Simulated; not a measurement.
# Si2ErPt2, r2SCAN: a self-consistent calculation at fixed positions

Program: an electronic-structure code (development build), plane waves with its own PAW datasets. The cell is a known structure type with other elements put in, then strained and with its atoms displaced. It was generated, and needn't be a real material.

## Input

Lengths are in Å, energies in eV and positions fractional. Keys for the starting density, mixing and convergence are left out.

```yaml
crystal:
  lattice:
    - [-0.045467, 4.097345, 0.01318]
    - [4.234438, -0.045467, 0.001516]
    - [2.09265, 2.009989, -5.016393]
  atoms:
    - { symbol: Si, position: [0.395697, 0.379786, 0.231897] }
    - { symbol: Si, position: [0.623445, 0.62693, 0.757947] }
    - { symbol: Er, position: [0.010623, 0.006975, 0.987438] }
    - { symbol: Pt, position: [0.743974, 0.242058, 0.503514] }
    - { symbol: Pt, position: [0.2567, 0.75703, 0.485849] }
kpoints:
  mp_grid: { grid: [5, 5, 4], shift: [0.5, 0.0, 0.5] }
magnetization:
  spin_polarized: false
scf:
  occupations: { method: cold, width: 0.1868 }
  lower_state_search: standard
hamiltonian:
  pseudopotentials: { kind: paw }
  xc: r2scan
basis:
  ecutwfc: 500
```

## Result

- Free energy: -38453.3734 eV per cell, -7690.6747 eV per atom (its zero depends on the PAW datasets)
- Energy extrapolated to zero smearing: -38453.3411 eV per cell
- Valence electrons: 66
- k-points at the start of the run: 50
- Spin: not polarised

Electrons near each atom are the smooth valence density's integral over a sphere (radii in Å: Si 1.40, Er 1.40, Pt 1.40). The spheres may overlap, only waves up to 11 Å⁻¹ are summed, and the values aren't ionic charges.

| Atom | Electrons |
|---|---|
| Si 1 | 3.78 |
| Si 2 | 3.78 |
| Er 3 | 19.93 |
| Pt 4 | 17.24 |
| Pt 5 | 17.23 |

Long-wave Fourier components of the smooth valence density, as its integral over the cell times exp(-iG·r), in electrons:

| h k l | d, Å | Re | Im |
|---|---|---|---|
| 0 0 1 | 5.024 | -10.9 | 0.48 |
| 0 1 0 | 3.903 | 15.3 | -0.68 |
| 0 1 1 | 3.900 | 14.1 | 0.57 |
| 1 0 0 | 3.802 | 12.7 | -0.94 |
| 1 0 1 | 3.785 | 13.5 | 0.26 |
| 1 -1 0 | 2.977 | -5.12 | -0.31 |
| 1 1 1 | 2.912 | -5.06 | -1.29 |
| 0 1 -1 | 2.628 | 12.0 | -1.61 |
| 0 1 2 | 2.626 | 12.7 | 1.45 |
| 1 0 -1 | 2.601 | 15.5 | -2.04 |
| 1 0 2 | 2.585 | 15.0 | 1.27 |
| 1 -1 -1 | 2.565 | 31.5 | -2.03 |
| 1 -1 1 | 2.556 | 31.2 | 1.25 |
| 1 1 0 | 2.525 | 30.8 | -1.39 |

This state isn't known to be the ground state.
